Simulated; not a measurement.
# S2SbTl, a composed functional: a self-consistent calculation at fixed positions

Program: an electronic-structure code (development build), plane waves with its own PAW datasets. The cell is a known structure type with other elements put in, at an estimated volume. It was generated, and needn't be a real material.

## Input

Lengths are in Å, energies in eV and positions fractional. Keys for the starting density, mixing and convergence are left out.

```yaml
crystal:
  lattice:
    - [2.041207, 3.535473, 0.0]
    - [-2.041207, 3.535473, 0.0]
    - [0.0, -2.356979, 7.166294]
  atoms:
    - { symbol: S, position: [0.243, 0.243, 0.729] }
    - { symbol: S, position: [0.757, 0.757, 0.271] }
    - { symbol: Sb, position: [0.5, 0.5, 0.5] }
    - { symbol: Tl, position: [0.0, 0.0, 0.0] }
kpoints:
  mp_grid: { grid: [5, 5, 3], shift: [0.0, 0.0, 0.5] }
magnetization:
  spin_polarized: false
scf:
  occupations: { method: methfessel_paxton, width: 0.0354 }
  lower_state_search: "off"
hamiltonian:
  pseudopotentials: { kind: paw }
  xc: { exchange: r2scan, correlation: pbesol }
basis:
  ecutwfc: 500
```

## Result

- Free energy: -19799.7808 eV per cell, -4949.9452 eV per atom (its zero depends on the PAW datasets)
- Energy extrapolated to zero smearing: -19799.7808 eV per cell
- Valence electrons: 40
- k-points at the start of the run: 24
- Spin: not polarised

Electrons near each atom are the smooth valence density's integral over a sphere (radii in Å: S 1.32, Sb 1.40, Tl 1.40). The spheres may overlap, only waves up to 11 Å⁻¹ are summed, and the values aren't ionic charges.

| Atom | Electrons |
|---|---|
| S 1 | 5.23 |
| S 2 | 5.23 |
| Sb 3 | 12.71 |
| Tl 4 | 11.19 |

Long-wave Fourier components of the smooth valence density, as the integral over the cell of the density times exp(-iG·r), in electrons:

| h k l | d, Å | Re | Im |
|---|---|---|---|
| 0 0 1 | 7.166 | -3.26 | 0.00 |
| 0 0 2 | 3.583 | 11.5 | 0.00 |
| 0 1 0 | 3.489 | -1.48 | 0.00 |
| 1 0 0 | 3.489 | -1.48 | 0.00 |
| 1 1 -1 | 3.489 | -1.48 | 0.00 |
| 0 1 -1 | 3.358 | 11.0 | 0.00 |
| 1 0 -1 | 3.358 | 11.0 | 0.00 |
| 1 1 0 | 3.358 | 11.0 | 0.00 |
| 0 1 1 | 2.954 | 20.6 | 0.00 |
| 1 0 1 | 2.954 | 20.6 | 0.00 |
| 1 1 -2 | 2.954 | 20.6 | 0.00 |
| 0 1 -2 | 2.731 | -0.89 | 0.00 |
| 1 1 1 | 2.731 | -0.89 | 0.00 |
| 1 0 -2 | 2.731 | -0.89 | 0.00 |

This state isn't known to be the ground state.
